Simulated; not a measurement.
# MoO3Sr, PBE: a self-consistent calculation at fixed positions

Program: an electronic-structure code (development build), plane waves with its own PAW datasets. The cell is a known structure type with other elements put in, at an estimated volume. It was generated, and needn't be a real material.

## Input

Lengths are in Å, energies in eV and positions fractional. Keys for the starting density, mixing and convergence are left out.

```yaml
crystal:
  lattice:
    - [4.04906264, 0.0, 0.0]
    - [0.0, 4.04906264, 0.0]
    - [0.0, 0.0, 4.04906264]
  atoms:
    - { symbol: Mo, position: [0.0, 0.0, 0.0], spin: 2.0 }
    - { symbol: O, position: [0.5, 0.0, 0.0] }
    - { symbol: O, position: [0.0, 0.5, 0.0] }
    - { symbol: O, position: [0.0, 0.0, 0.5] }
    - { symbol: Sr, position: [0.5, 0.5, 0.5] }
kpoints:
  mp_grid: { grid: [5, 5, 5], shift: [0.5, 0.5, 0.5] }
magnetization:
  spin_polarized: true
scf:
  occupations: { method: gaussian, width: 0.0159 }
hamiltonian:
  pseudopotentials: { kind: paw }
  xc: pbe
basis:
  ecutwfc: 420
```

## Result

- Free energy: -10206.9700 eV per cell, -2041.3940 eV per atom (its zero depends on the PAW datasets)
- Energy extrapolated to zero smearing: -10206.9696 eV per cell
- Valence electrons: 42
- k-points at the start of the run: 10
- Spin: collinear
- Total spin moment of the cell: about 1.0 μB

Electrons near each atom are the smooth valence density's integral over a sphere (radii in Å: Mo 1.40, O 0.95, Sr 1.40). The spheres may overlap, only waves up to 11 Å⁻¹ are summed, and the values aren't ionic charges. The spin moments are the program's own, from other spheres that don't overlap.

| Atom | Electrons | Spin moment, μB |
|---|---|---|
| Mo 1 | 13.14 | 0.53 |
| O 2 | 5.71 | 0.05 |
| O 3 | 5.71 | 0.05 |
| O 4 | 5.71 | 0.05 |
| Sr 5 | 7.99 | 0.00 |

Long-wave Fourier components of the smooth valence density, as its integral over the cell times exp(-iG·r), in electrons:

| h k l | d, Å | Re | Im |
|---|---|---|---|
| 0 0 1 | 4.049 | 8.70 | 0.00 |
| 0 1 0 | 4.049 | 8.70 | 0.00 |
| 1 0 0 | 4.049 | 8.70 | 0.00 |
| 0 1 1 | 2.863 | 7.23 | 0.00 |
| 0 1 -1 | 2.863 | 7.23 | 0.00 |
| 1 0 1 | 2.863 | 7.23 | 0.00 |
| 1 0 -1 | 2.863 | 7.23 | 0.00 |
| 1 1 0 | 2.863 | 7.23 | 0.00 |
| 1 -1 0 | 2.863 | 7.23 | 0.00 |
| 1 1 1 | 2.338 | -8.55 | 0.00 |
| 1 1 -1 | 2.338 | -8.55 | 0.00 |
| 1 -1 1 | 2.338 | -8.55 | 0.00 |
| 1 -1 -1 | 2.338 | -8.55 | 0.00 |
| 0 0 2 | 2.025 | 16.0 | 0.00 |

This state isn't known to be the ground state.
